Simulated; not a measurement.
# ZrBi2Ni2, PBE: a self-consistent calculation at fixed positions

Program: an electronic-structure code (development build), plane waves with its own PAW datasets. The cell is a known structure type with other elements put in, then strained and with its atoms displaced. It was generated, and needn't be a real material.

## Input

Lengths are in Å, energies in eV and positions fractional. Keys for the starting density, mixing and convergence are left out.

```yaml
crystal:
  lattice:
    - [0.106495, 4.270751, 0.023023]
    - [4.162634, 0.106495, -0.118121]
    - [2.28702, 2.158908, -5.654918]
  atoms:
    - { symbol: Zr, position: [0.079481, 0.949789, 0.989572] }
    - { symbol: Bi, position: [0.373495, 0.314323, 0.250415] }
    - { symbol: Bi, position: [0.562185, 0.690532, 0.772803] }
    - { symbol: Ni, position: [0.752189, 0.233111, 0.501241] }
    - { symbol: Ni, position: [0.228885, 0.703872, 0.527704] }
kpoints:
  mp_grid: { grid: [5, 5, 3], shift: [0.5, 0.5, 0.0] }
magnetization:
  spin_polarized: false
scf:
  occupations: { method: fermi_dirac }
  lower_state_search: "off"
hamiltonian:
  pseudopotentials: { kind: paw }
  xc: pbe
basis:
  ecutwfc: 420
```

## Result

- Free energy: -40653.0496 eV per cell, -8130.6099 eV per atom (its zero depends on the PAW datasets)
- Energy extrapolated to zero smearing: -40652.9952 eV per cell
- Valence electrons: 78
- k-points at the start of the run: 38
- Spin: not polarised

Electrons near each atom are the smooth valence density's integral over a sphere (radii in Å: Zr 1.40, Bi 1.40, Ni 1.38). The spheres may overlap, only waves up to 11 Å⁻¹ are summed, and the values aren't ionic charges.

| Atom | Electrons |
|---|---|
| Zr 1 | 10.04 |
| Bi 2 | 13.17 |
| Bi 3 | 13.38 |
| Ni 4 | 17.87 |
| Ni 5 | 17.72 |

Long-wave Fourier components of the smooth valence density, as its integral over the cell times exp(-iG·r), in electrons:

| h k l | d, Å | Re | Im |
|---|---|---|---|
| 0 0 1 | 5.601 | -21.6 | 3.50 |
| 1 0 0 | 4.004 | -7.52 | -7.04 |
| 1 0 1 | 3.970 | -5.05 | -4.93 |
| 0 1 1 | 3.968 | -11.7 | 4.63 |
| 0 1 0 | 3.825 | -3.04 | 1.92 |
| 1 1 1 | 3.055 | -5.70 | -3.55 |
| 1 -1 0 | 2.903 | -10.5 | 2.30 |
| 0 1 2 | 2.857 | 10.6 | 1.90 |
| 1 0 -1 | 2.828 | 7.55 | -1.65 |
| 0 0 2 | 2.800 | 16.6 | -1.88 |
| 1 0 2 | 2.792 | 13.4 | -1.07 |
| 1 1 2 | 2.719 | 35.9 | 1.88 |
| 0 1 -1 | 2.703 | 21.7 | 3.29 |
| 1 1 0 | 2.647 | 26.7 | 4.97 |

This state isn't known to be the ground state.
